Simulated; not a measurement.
# Tl2Cl4, PBE: a self-consistent calculation at fixed positions

Program: an electronic-structure code (development build), plane waves with its own PAW datasets. The cell is a known structure type with other elements put in, then strained and with its atoms displaced. It was generated, and needn't be a real material.

## Input

Lengths are in Å, energies in eV and positions fractional. Keys for the starting density, mixing and convergence are left out.

```yaml
crystal:
  lattice:
    - [2.61996, 4.469138, 0.06261]
    - [-2.678739, 4.503074, 0.134176]
    - [-0.089275, 0.141729, 6.754318]
  atoms:
    - { symbol: Tl, position: [0.369024, 0.31157, 0.276289] }
    - { symbol: Tl, position: [0.708235, 0.61094, 0.72878] }
    - { symbol: Cl, position: [0.366122, 0.319595, 0.727211] }
    - { symbol: Cl, position: [0.654824, 0.623136, 0.255864] }
    - { symbol: Cl, position: [0.028422, 0.048651, 0.018197] }
    - { symbol: Cl, position: [0.996745, 0.996512, 0.487517] }
kpoints:
  mp_grid: { grid: [4, 4, 3], shift: [0.0, 0.5, 0.0] }
magnetization:
  spin_polarized: false
scf:
  occupations: { method: cold, width: 0.0851 }
  lower_state_search: "off"
hamiltonian:
  pseudopotentials: { kind: paw }
  xc: pbe
basis:
  ecutwfc: 420
```

## Result

- Free energy: -27208.8539 eV per cell, -4534.8090 eV per atom (its zero depends on the PAW datasets)
- Energy extrapolated to zero smearing: -27208.8497 eV per cell
- Valence electrons: 54
- k-points at the start of the run: 24
- Spin: not polarised

Electrons near each atom are the smooth valence density's integral over a sphere (radii in Å: Tl 1.40, Cl 1.28). The spheres may overlap, only waves up to 11 Å⁻¹ are summed, and the values aren't ionic charges.

| Atom | Electrons |
|---|---|
| Tl 1 | 11.05 |
| Tl 2 | 11.05 |
| Cl 3 | 6.10 |
| Cl 4 | 6.11 |
| Cl 5 | 6.04 |
| Cl 6 | 6.07 |

Long-wave Fourier components of the smooth valence density, as its integral over the cell times exp(-iG·r), in electrons:

| h k l | d, Å | Re | Im |
|---|---|---|---|
| 0 0 1 | 6.748 | -4.43 | -1.17 |
| 0 1 0 | 4.585 | -6.53 | -5.24 |
| 1 0 0 | 4.537 | -4.89 | 1.80 |
| 1 1 0 | 4.483 | -1.08 | -2.56 |
| 0 1 1 | 3.873 | -4.47 | -3.27 |
| 1 1 1 | 3.810 | 7.04 | -4.79 |
| 1 0 -1 | 3.767 | 8.80 | -2.79 |
| 1 0 1 | 3.763 | -5.46 | 1.55 |
| 0 1 -1 | 3.716 | 7.46 | 2.32 |
| 1 1 -1 | 3.663 | -5.36 | -1.16 |
| 0 0 2 | 3.374 | -14.7 | -0.66 |
| 0 1 2 | 2.777 | 18.2 | 1.83 |
| 1 1 2 | 2.753 | 9.71 | -0.80 |
| 1 0 -2 | 2.708 | 12.7 | -1.53 |

This state isn't known to be the ground state.
